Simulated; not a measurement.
# Ba2MnTeO6, r2SCAN: a self-consistent calculation at fixed positions

Program: an electronic-structure code (development build), plane waves with its own PAW datasets. The cell matches entry 4003662 of the Crystallography Open Database, at 0.985 times its volume per atom.

## Input

Lengths are in Å, energies in eV and positions fractional. Keys for the starting density, mixing and convergence are left out.

```yaml
crystal:
  lattice:
    - [0.0, 4.08466635, 4.08466635]
    - [4.08466635, 0.0, 4.08466635]
    - [4.08466635, 4.08466635, 0.0]
  atoms:
    - { symbol: Ba, position: [0.25, 0.25, 0.25] }
    - { symbol: Ba, position: [0.75, 0.75, 0.75] }
    - { symbol: Mn, position: [0.0, 0.0, 0.0] }
    - { symbol: Te, position: [0.5, 0.5, 0.5] }
    - { symbol: O, position: [0.73535, 0.26465, 0.26465] }
    - { symbol: O, position: [0.26465, 0.73535, 0.26465] }
    - { symbol: O, position: [0.26465, 0.73535, 0.73535] }
    - { symbol: O, position: [0.73535, 0.26465, 0.73535] }
    - { symbol: O, position: [0.26465, 0.26465, 0.73535] }
    - { symbol: O, position: [0.73535, 0.73535, 0.26465] }
kpoints:
  mp_grid: { grid: [4, 4, 4], shift: [0.0, 0.0, 0.0] }
magnetization:
  spin_polarized: false
scf:
  occupations: { method: fermi_dirac, width: 0.0888 }
  lower_state_search: "off"
hamiltonian:
  pseudopotentials: { kind: paw }
  xc: r2scan
basis:
  ecutwfc: 500
```

## Result

- Free energy: -26243.0127 eV per cell, -2624.3013 eV per atom (its zero depends on the PAW datasets)
- Energy extrapolated to zero smearing: -26242.9094 eV per cell
- Valence electrons: 87
- k-points at the start of the run: 8
- Spin: not polarised

Electrons near each atom are the smooth valence density's integral over a sphere (radii in Å: Ba 1.40, Mn 1.40, Te 1.40, O 0.95). The spheres may overlap, only waves up to 11 Å⁻¹ are summed, and the values aren't ionic charges.

| Atom | Electrons |
|---|---|
| Ba 1 | 7.39 |
| Ba 2 | 7.39 |
| Mn 3 | 14.27 |
| Te 4 | 15.37 |
| O 5 | 5.77 |
| O 6 | 5.77 |
| O 7 | 5.77 |
| O 8 | 5.77 |
| O 9 | 5.77 |
| O 10 | 5.77 |

Long-wave Fourier components of the smooth valence density, as its integral over the cell times exp(-iG·r), in electrons:

| h k l | d, Å | Re | Im |
|---|---|---|---|
| 0 0 1 | 4.717 | -2.57 | 0.00 |
| 0 1 0 | 4.717 | -2.57 | 0.00 |
| 1 0 0 | 4.717 | -2.57 | 0.00 |
| 1 1 1 | 4.717 | -2.57 | 0.00 |
| 0 1 1 | 4.085 | 23.1 | 0.00 |
| 1 0 1 | 4.085 | 23.1 | 0.00 |
| 1 1 0 | 4.085 | 23.1 | 0.00 |
| 0 1 -1 | 2.888 | 16.7 | 0.00 |
| 1 0 -1 | 2.888 | 16.7 | 0.00 |
| 1 1 2 | 2.888 | 16.7 | 0.00 |
| 1 2 1 | 2.888 | 16.7 | 0.00 |
| 1 -1 0 | 2.888 | 16.7 | 0.00 |
| 2 1 1 | 2.888 | 16.7 | 0.00 |
| 0 1 2 | 2.463 | 2.16 | 0.00 |

This state isn't known to be the ground state.
